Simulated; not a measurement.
# Se2Cu, HSE06: a self-consistent calculation at fixed positions

Program: an electronic-structure code (development build), plane waves with its own PAW datasets. The cell is a known structure type with other elements put in, at an estimated volume. It was generated, and needn't be a real material.

## Input

Lengths are in Å, energies in eV and positions fractional. Keys for the starting density, mixing and convergence are left out.

```yaml
crystal:
  lattice:
    - [3.145584, 0.0, 0.0]
    - [0.0, 3.145584, 0.0]
    - [0.0, 0.0, 6.490129]
  atoms:
    - { symbol: Se, position: [0.5, 0.5, 0.295] }
    - { symbol: Se, position: [0.5, 0.5, 0.705] }
    - { symbol: Cu, position: [0.0, 0.0, 0.0] }
kpoints:
  mp_grid: { grid: [4, 4, 2], shift: [0, 0, 0] }
magnetization:
  spin_polarized: false
scf:
  occupations: { method: cold, width: 0.0979 }
hamiltonian:
  pseudopotentials: { kind: paw }
  xc: hse06
basis:
  ecutwfc: 420
```

## Result

The hybrid ran on the mesh above. Its free energy and density were then corrected to a 6×6×3 mesh, by adding the change that a PBE run showed between the two meshes.

- Free energy: -17563.8494 eV per cell, -5854.6165 eV per atom (its zero depends on the PAW datasets)
- Valence electrons: 51
- k-points at the start of the run: 12
- Spin: not polarised

Electrons near each atom are the smooth valence density's integral over a sphere (radii in Å: Se 1.40, Cu 1.40). The spheres may overlap, only waves up to 11 Å⁻¹ are summed, and the values aren't ionic charges.

| Atom | Electrons |
|---|---|
| Se 1 | 14.69 |
| Se 2 | 14.69 |
| Cu 3 | 18.08 |

Long-wave Fourier components of the smooth valence density, as its integral over the cell times exp(-iG·r), in electrons:

| h k l | d, Å | Re | Im |
|---|---|---|---|
| 0 0 1 | 6.490 | 9.67 | 0.00 |
| 0 0 2 | 3.245 | -4.13 | 0.00 |
| 0 1 0 | 3.146 | -7.31 | 0.00 |
| 1 0 0 | 3.146 | -7.31 | 0.00 |
| 0 1 1 | 2.831 | 20.0 | 0.00 |
| 0 1 -1 | 2.831 | 20.0 | 0.00 |
| 1 0 1 | 2.831 | 20.0 | 0.00 |
| 1 0 -1 | 2.831 | 20.0 | 0.00 |
| 0 1 2 | 2.259 | 27.2 | 0.00 |
| 0 1 -2 | 2.259 | 27.2 | 0.00 |
| 1 0 2 | 2.259 | 27.2 | 0.00 |
| 1 0 -2 | 2.259 | 27.2 | 0.00 |
| 1 1 0 | 2.224 | 29.5 | 0.00 |
| 1 -1 0 | 2.224 | 29.5 | 0.00 |

This state isn't known to be the ground state.
